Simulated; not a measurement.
# Na2Sn4As4, a composed functional: a self-consistent calculation at fixed positions

Program: an electronic-structure code (development build), plane waves with its own PAW datasets. The cell is disordered. It was generated, and needn't be a real material.

## Input

Lengths are in Å, energies in eV and positions fractional. Keys for the starting density, mixing and convergence are left out.

```yaml
crystal:
  lattice:
    - [6.629744, -0.341025, -0.416084]
    - [0.201542, 6.294571, -0.107866]
    - [1.236762, -0.859923, 6.385967]
  atoms:
    - { symbol: Na, position: [0.997907, 0.042175, 0.238696] }
    - { symbol: Na, position: [0.176011, 0.555537, 0.994834] }
    - { symbol: Sn, position: [0.272803, 0.496673, 0.497544] }
    - { symbol: Sn, position: [0.491629, 0.10045, 0.537416] }
    - { symbol: Sn, position: [0.570761, 0.713219, 0.211168] }
    - { symbol: Sn, position: [0.077728, 0.92336, 0.686451] }
    - { symbol: As, position: [0.871526, 0.513076, 0.390484] }
    - { symbol: As, position: [0.440465, 0.209695, 0.124793] }
    - { symbol: As, position: [0.784702, 0.324148, 0.786137] }
    - { symbol: As, position: [0.653009, 0.894299, 0.838872] }
kpoints:
  mp_grid: { grid: [3, 3, 3], shift: [0.5, 0.5, 0.0] }
magnetization:
  spin_polarized: false
scf:
  occupations: { method: methfessel_paxton, width: 0.0863 }
  lower_state_search: "off"
hamiltonian:
  pseudopotentials: { kind: paw }
  xc: { exchange: { b88: 0.39, rpbe: 0.61 }, correlation: vwn5 }
basis:
  ecutwfc: 420
```

## Result

- Free energy: -46983.5519 eV per cell, -4698.3552 eV per atom (its zero depends on the PAW datasets)
- Energy extrapolated to zero smearing: -46983.5514 eV per cell
- Valence electrons: 134
- k-points at the start of the run: 14
- Spin: not polarised

Electrons near each atom are the smooth valence density's integral over a sphere (radii in Å: Na 1.40, Sn 1.40, As 1.40). The spheres may overlap, only waves up to 11 Å⁻¹ are summed, and the values aren't ionic charges.

| Atom | Electrons |
|---|---|
| Na 1 | 8.22 |
| Na 2 | 8.23 |
| Sn 3 | 12.23 |
| Sn 4 | 12.23 |
| Sn 5 | 12.22 |
| Sn 6 | 12.18 |
| As 7 | 13.88 |
| As 8 | 13.89 |
| As 9 | 13.76 |
| As 10 | 13.89 |

Long-wave Fourier components of the smooth valence density, as the integral over the cell of the density times exp(-iG·r), in electrons:

| h k l | d, Å | Re | Im |
|---|---|---|---|
| 1 0 0 | 6.592 | -10.5 | 8.92 |
| 0 0 1 | 6.438 | -7.68 | 0.69 |
| 0 1 0 | 6.235 | 0.23 | -5.15 |
| 1 0 1 | 4.945 | -16.9 | 13.7 |
| 0 1 -1 | 4.831 | 5.76 | -13.0 |
| 1 1 0 | 4.531 | -11.6 | 9.12 |
| 1 -1 0 | 4.528 | -9.61 | -2.02 |
| 1 0 -1 | 4.328 | 0.39 | -2.03 |
| 0 1 1 | 4.194 | 8.01 | 15.2 |
| 1 -1 1 | 4.094 | 2.55 | -5.84 |
| 1 1 -1 | 3.725 | 6.37 | -8.90 |
| 1 1 1 | 3.686 | -6.08 | 14.1 |
| 1 -1 -1 | 3.407 | 7.02 | 25.7 |
| 2 0 0 | 3.296 | 7.55 | -3.53 |

This state isn't known to be the ground state.
